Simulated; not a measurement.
# Os4Ge4, PBE: a self-consistent calculation at fixed positions

Program: an electronic-structure code (development build), plane waves with its own PAW datasets. The cell is a known structure type with other elements put in, then strained and with its atoms displaced. It was generated, and needn't be a real material.

## Input

Lengths are in Å, energies in eV and positions fractional. Keys for the starting density, mixing and convergence are left out.

```yaml
crystal:
  lattice:
    - [4.837082, -0.029265, -0.022175]
    - [-0.029265, 4.974454, -0.0062]
    - [-0.022175, -0.0062, 4.741345]
  atoms:
    - { symbol: Os, position: [0.134728, 0.08623, 0.116671] }
    - { symbol: Os, position: [0.348081, 0.853208, 0.585485] }
    - { symbol: Os, position: [0.615583, 0.370281, 0.87636] }
    - { symbol: Os, position: [0.816611, 0.672446, 0.336587] }
    - { symbol: Ge, position: [0.888525, 0.846232, 0.820543] }
    - { symbol: Ge, position: [0.649788, 0.162385, 0.360367] }
    - { symbol: Ge, position: [0.350064, 0.67286, 0.153977] }
    - { symbol: Ge, position: [0.179899, 0.319866, 0.669422] }
kpoints:
  mp_grid: { grid: [4, 4, 4], shift: [0.5, 0.5, 0.5] }
magnetization:
  spin_polarized: false
scf:
  occupations: { method: fermi_dirac }
  lower_state_search: "off"
hamiltonian:
  pseudopotentials: { kind: paw }
  xc: pbe
basis:
  ecutwfc: 420
```

## Result

- Free energy: -62713.5870 eV per cell, -7839.1984 eV per atom (its zero depends on the PAW datasets)
- Energy extrapolated to zero smearing: -62713.5185 eV per cell
- Valence electrons: 120
- k-points at the start of the run: 32
- Spin: not polarised

Electrons near each atom are the smooth valence density's integral over a sphere (radii in Å: Os 1.40, Ge 1.40). The spheres may overlap, only waves up to 11 Å⁻¹ are summed, and the values aren't ionic charges.

| Atom | Electrons |
|---|---|
| Os 1 | 15.36 |
| Os 2 | 15.31 |
| Os 3 | 15.08 |
| Os 4 | 15.16 |
| Ge 5 | 13.80 |
| Ge 6 | 13.55 |
| Ge 7 | 14.02 |
| Ge 8 | 13.51 |

Long-wave Fourier components of the smooth valence density, as its integral over the cell times exp(-iG·r), in electrons:

| h k l | d, Å | Re | Im |
|---|---|---|---|
| 0 1 0 | 4.974 | 6.39 | 5.08 |
| 1 0 0 | 4.837 | -3.13 | -2.93 |
| 0 0 1 | 4.741 | -0.47 | -1.80 |
| 1 -1 0 | 3.489 | 8.09 | -8.34 |
| 1 1 0 | 3.447 | 7.87 | -1.45 |
| 0 1 -1 | 3.437 | -9.51 | 0.22 |
| 0 1 1 | 3.427 | 3.77 | -4.38 |
| 1 0 -1 | 3.402 | 0.11 | -5.36 |
| 1 0 1 | 3.370 | 8.30 | 2.98 |
| 1 -1 -1 | 2.816 | 14.4 | -13.4 |
| 1 -1 1 | 2.803 | 16.3 | 6.24 |
| 1 1 -1 | 2.799 | 21.7 | 5.19 |
| 1 1 1 | 2.777 | 11.0 | -6.58 |
| 0 2 0 | 2.487 | -20.3 | 1.81 |

This state isn't known to be the ground state.
